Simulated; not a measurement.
# Te2Na3Ca, r2SCAN: a self-consistent calculation at fixed positions

Program: an electronic-structure code (development build), plane waves with its own PAW datasets. The cell is a crystal's, with a point defect. It was generated, and needn't be a real material.

## Input

Lengths are in Å, energies in eV and positions fractional. Keys for the starting density, mixing and convergence are left out.

```yaml
crystal:
  lattice:
    - [-3.628939, 7.580756, 3.866776]
    - [3.665642, 0.088443, 3.726592]
    - [3.708275, 3.807141, 0.04581]
  atoms:
    - { symbol: Te, position: [0.003702, 0.007756, 0.995972] }
    - { symbol: Te, position: [0.502814, 0.52334, 0.001421] }
    - { symbol: Na, position: [0.113444, 0.342044, 0.273146] }
    - { symbol: Na, position: [0.609278, 0.879201, 0.258656] }
    - { symbol: Ca, position: [0.371446, 0.172583, 0.721053] }
    - { symbol: Na, position: [0.870464, 0.633513, 0.742157] }
kpoints:
  mp_grid: { grid: [2, 4, 4], shift: [0.5, 0.0, 0.0] }
magnetization:
  spin_polarized: false
scf:
  occupations: { method: gaussian, width: 0.0317 }
  lower_state_search: "off"
hamiltonian:
  pseudopotentials: { kind: paw }
  xc: r2scan
basis:
  ecutwfc: 500
```

## Result

- Free energy: -20283.0868 eV per cell, -3380.5145 eV per atom (its zero depends on the PAW datasets)
- Energy extrapolated to zero smearing: -20283.0832 eV per cell
- Valence electrons: 69
- k-points at the start of the run: 16
- Spin: not polarised

Electrons near each atom are the smooth valence density's integral over a sphere (radii in Å: Te 1.40, Na 1.40, Ca 1.40). The spheres may overlap, only waves up to 11 Å⁻¹ are summed, and the values aren't ionic charges.

| Atom | Electrons |
|---|---|
| Te 1 | 14.17 |
| Te 2 | 14.18 |
| Na 3 | 8.21 |
| Na 4 | 8.22 |
| Ca 5 | 8.35 |
| Na 6 | 8.19 |

Long-wave Fourier components of the smooth valence density, as its integral over the cell times exp(-iG·r), in electrons:

| h k l | d, Å | Re | Im |
|---|---|---|---|
| 1 0 0 | 8.673 | -0.52 | -0.65 |
| 1 0 1 | 4.523 | -0.27 | 2.02 |
| 0 1 1 | 4.476 | -0.29 | -0.03 |
| 0 1 0 | 4.453 | -0.15 | -0.61 |
| 1 1 1 | 4.365 | 22.6 | -2.33 |
| 2 0 0 | 4.337 | 26.2 | -1.17 |
| 0 0 1 | 4.296 | 21.1 | -0.26 |
| 1 -1 0 | 4.231 | 26.8 | 2.54 |
| 2 0 1 | 3.775 | -5.21 | -4.05 |
| 1 1 0 | 3.737 | -5.19 | -3.23 |
| 1 -1 -1 | 3.677 | -5.57 | -0.97 |
| 2 1 1 | 3.500 | 0.86 | 1.70 |
| 1 0 -1 | 3.409 | 0.88 | -0.20 |
| 2 -1 0 | 3.373 | 1.49 | -4.09 |

This state isn't known to be the ground state.
